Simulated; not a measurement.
# CmO2, r2SCAN: a self-consistent calculation at fixed positions

Program: an electronic-structure code (development build), plane waves with its own PAW datasets. The cell matches entry 9009009 of the Crystallography Open Database, at 1.010 times its volume per atom.

## Input

Lengths are in Å, energies in eV and positions fractional. Keys for the starting density, mixing and convergence are left out.

```yaml
crystal:
  lattice:
    - [0.0, 2.695154, 2.695154]
    - [2.695154, 0.0, 2.695154]
    - [2.695154, 2.695154, 0.0]
  atoms:
    - { symbol: Cm, position: [0.0, 0.0, 0.0] }
    - { symbol: O, position: [0.25, 0.25, 0.25] }
    - { symbol: O, position: [0.75, 0.75, 0.75] }
kpoints:
  mp_grid: { grid: [6, 6, 6], shift: [0.0, 0.0, 0.0] }
magnetization:
  spin_polarized: false
scf:
  occupations: { method: tetrahedron }
  lower_state_search: standard
hamiltonian:
  pseudopotentials: { kind: paw }
  xc: r2scan
basis:
  ecutwfc: 500
```

## Result

- Free energy: -17335.7618 eV per cell, -5778.5873 eV per atom (its zero depends on the PAW datasets)
- Valence electrons: 30
- k-points at the start of the run: 16
- Spin: not polarised

Electrons near each atom are the smooth valence density's integral over a sphere (radii in Å: Cm 1.40, O 0.95). The spheres may overlap, only waves up to 11 Å⁻¹ are summed, and the values aren't ionic charges.

| Atom | Electrons |
|---|---|
| Cm 1 | 15.47 |
| O 2 | 5.71 |
| O 3 | 5.71 |

Long-wave Fourier components of the smooth valence density, as its integral over the cell times exp(-iG·r), in electrons:

| h k l | d, Å | Re | Im |
|---|---|---|---|
| 0 0 1 | 3.112 | 9.92 | 0.00 |
| 0 1 0 | 3.112 | 9.92 | 0.00 |
| 1 0 0 | 3.112 | 9.92 | 0.00 |
| 1 1 1 | 3.112 | 9.92 | 0.00 |
| 0 1 1 | 2.695 | 0.02 | 0.00 |
| 1 0 1 | 2.695 | 0.02 | 0.00 |
| 1 1 0 | 2.695 | 0.02 | 0.00 |
| 1 2 1 | 1.906 | 10.5 | 0.00 |
| 2 1 1 | 1.906 | 10.5 | 0.00 |
| 0 1 -1 | 1.906 | 10.5 | 0.00 |
| 1 0 -1 | 1.906 | 10.5 | 0.00 |
| 1 1 2 | 1.906 | 10.5 | 0.00 |
| 1 -1 0 | 1.906 | 10.5 | 0.00 |
| 0 1 2 | 1.625 | 3.34 | 0.00 |

This state isn't known to be the ground state.
